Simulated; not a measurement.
# Pb4O2F2Cl2, PBE: a self-consistent calculation at fixed positions

Program: an electronic-structure code (development build), plane waves with its own PAW datasets. The cell is strained, with displaced atoms. It was generated, and needn't be a real material.

## Input

Lengths are in Å, energies in eV and positions fractional. Keys for the starting density, mixing and convergence are left out.

```yaml
crystal:
  lattice:
    - [-5.598979, -0.002841, -0.016152]
    - [-0.002841, -5.927612, -0.021867]
    - [0.019126, 2.987776, 6.544831]
  atoms:
    - { symbol: Pb, position: [0.782065, 0.892724, 0.292114] }
    - { symbol: Pb, position: [0.220472, 0.392324, 0.295253] }
    - { symbol: Pb, position: [0.779313, 0.611006, 0.715113] }
    - { symbol: Pb, position: [0.230461, 0.101011, 0.70291] }
    - { symbol: O, position: [0.006302, 0.2451, 0.501803] }
    - { symbol: O, position: [0.989799, 0.754703, 0.49718] }
    - { symbol: F, position: [0.490835, 0.248322, 0.49932] }
    - { symbol: F, position: [0.497575, 0.749842, 0.500183] }
    - { symbol: Cl, position: [0.787479, 0.25597, 0.995907] }
    - { symbol: Cl, position: [0.221648, 0.741109, 0.990658] }
kpoints:
  mp_grid: { grid: [3, 4, 3], shift: [0.5, 0.0, 0.5] }
magnetization:
  spin_polarized: false
scf:
  occupations: { method: fermi_dirac }
  lower_state_search: "off"
hamiltonian:
  pseudopotentials: { kind: paw }
  xc: pbe
basis:
  ecutwfc: 420
```

## Result

- Free energy: -52541.2835 eV per cell, -5254.1283 eV per atom (its zero depends on the PAW datasets)
- Energy extrapolated to zero smearing: -52541.2835 eV per cell
- Valence electrons: 96
- k-points at the start of the run: 19
- Spin: not polarised

Electrons near each atom are the smooth valence density's integral over a sphere (radii in Å: Pb 1.40, O 0.95, F 0.96, Cl 1.28). The spheres may overlap, only waves up to 11 Å⁻¹ are summed, and the values aren't ionic charges.

| Atom | Electrons |
|---|---|
| Pb 1 | 11.85 |
| Pb 2 | 11.82 |
| Pb 3 | 11.79 |
| Pb 4 | 11.84 |
| O 5 | 5.60 |
| O 6 | 5.61 |
| F 7 | 6.68 |
| F 8 | 6.67 |
| Cl 9 | 6.17 |
| Cl 10 | 6.17 |

Long-wave Fourier components of the smooth valence density, as its integral over the cell times exp(-iG·r), in electrons:

| h k l | d, Å | Re | Im |
|---|---|---|---|
| 0 0 1 | 6.534 | -25.0 | 0.55 |
| 1 0 0 | 5.599 | 8.17 | -0.56 |
| 0 1 -1 | 5.413 | -0.84 | 0.32 |
| 0 1 0 | 5.383 | 0.32 | 0.49 |
| 1 0 -1 | 4.263 | 2.08 | 1.85 |
| 1 0 1 | 4.240 | 2.33 | 0.55 |
| 1 1 -1 | 3.898 | -11.8 | -0.28 |
| 1 -1 1 | 3.885 | 11.5 | -0.72 |
| 1 -1 0 | 3.883 | 14.1 | -0.31 |
| 1 1 0 | 3.878 | -14.4 | 0.12 |
| 0 1 -2 | 3.522 | 0.81 | 0.44 |
| 0 1 1 | 3.498 | -1.71 | 0.52 |
| 0 0 2 | 3.267 | 1.03 | 1.25 |
| 1 1 -2 | 2.988 | 34.0 | -0.58 |

This state isn't known to be the ground state.
